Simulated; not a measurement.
# K6B2P4, PBE: a self-consistent calculation at fixed positions

Program: an electronic-structure code (development build), plane waves with its own PAW datasets. The cell is strained, with displaced atoms. It was generated, and needn't be a real material.

## Input

Lengths are in Å, energies in eV and positions fractional. Keys for the starting density, mixing and convergence are left out.

```yaml
crystal:
  lattice:
    - [4.675428, 4.480568, -0.034712]
    - [4.732771, -4.540928, 0.013515]
    - [3.262751, 0.02482, -8.634637]
  atoms:
    - { symbol: K, position: [0.1848, 0.222231, 0.504828] }
    - { symbol: K, position: [0.741991, 0.841945, 0.983794] }
    - { symbol: K, position: [0.83407, 0.781054, 0.472941] }
    - { symbol: K, position: [0.24991, 0.184102, 0.006521] }
    - { symbol: B, position: [0.705823, 0.30267, 0.730399] }
    - { symbol: B, position: [0.292138, 0.715395, 0.229408] }
    - { symbol: K, position: [0.342353, 0.669179, 0.745795] }
    - { symbol: K, position: [0.661704, 0.366577, 0.224004] }
    - { symbol: P, position: [0.596825, 0.158018, 0.652276] }
    - { symbol: P, position: [0.845921, 0.402091, 0.854346] }
    - { symbol: P, position: [0.411592, 0.8701, 0.347643] }
    - { symbol: P, position: [0.143907, 0.595865, 0.144877] }
kpoints:
  mp_grid: { grid: [3, 3, 2], shift: [0.0, 0.5, 0.0] }
magnetization:
  spin_polarized: false
scf:
  occupations: { method: fermi_dirac }
  lower_state_search: "off"
hamiltonian:
  pseudopotentials: { kind: paw }
  xc: pbe
basis:
  ecutwfc: 420
```

## Result

- Free energy: -12565.0232 eV per cell, -1047.0853 eV per atom (its zero depends on the PAW datasets)
- Energy extrapolated to zero smearing: -12565.0231 eV per cell
- Valence electrons: 80
- k-points at the start of the run: 10
- Spin: not polarised

Electrons near each atom are the smooth valence density's integral over a sphere (radii in Å: K 1.40, B 1.15, P 1.39). The spheres may overlap, only waves up to 11 Å⁻¹ are summed, and the values aren't ionic charges.

| Atom | Electrons |
|---|---|
| K 1 | 7.83 |
| K 2 | 7.83 |
| K 3 | 7.83 |
| K 4 | 7.83 |
| B 5 | 3.21 |
| B 6 | 2.95 |
| K 7 | 7.82 |
| K 8 | 7.83 |
| P 9 | 4.91 |
| P 10 | 4.54 |
| P 11 | 4.46 |
| P 12 | 4.76 |

Long-wave Fourier components of the smooth valence density, as the integral over the cell of the density times exp(-iG·r), in electrons:

| h k l | d, Å | Re | Im |
|---|---|---|---|
| 0 0 1 | 8.627 | 1.53 | -0.50 |
| 0 1 0 | 6.346 | -1.95 | -0.07 |
| 1 0 0 | 6.247 | -5.14 | 0.07 |
| 0 1 1 | 5.856 | -1.03 | -0.20 |
| 1 0 1 | 5.832 | -1.65 | 0.27 |
| 1 1 1 | 4.641 | -0.62 | 1.14 |
| 0 1 -1 | 4.595 | -4.03 | -1.25 |
| 1 0 -1 | 4.531 | -0.88 | 1.71 |
| 1 -1 0 | 4.510 | 2.78 | -0.70 |
| 1 1 0 | 4.396 | -5.76 | -0.36 |
| 0 0 2 | 4.313 | 5.07 | -0.86 |
| 1 0 2 | 4.080 | 9.40 | 1.46 |
| 0 1 2 | 4.070 | 9.83 | 1.11 |
| 1 -1 1 | 4.015 | -8.90 | -0.55 |

This state isn't known to be the ground state.
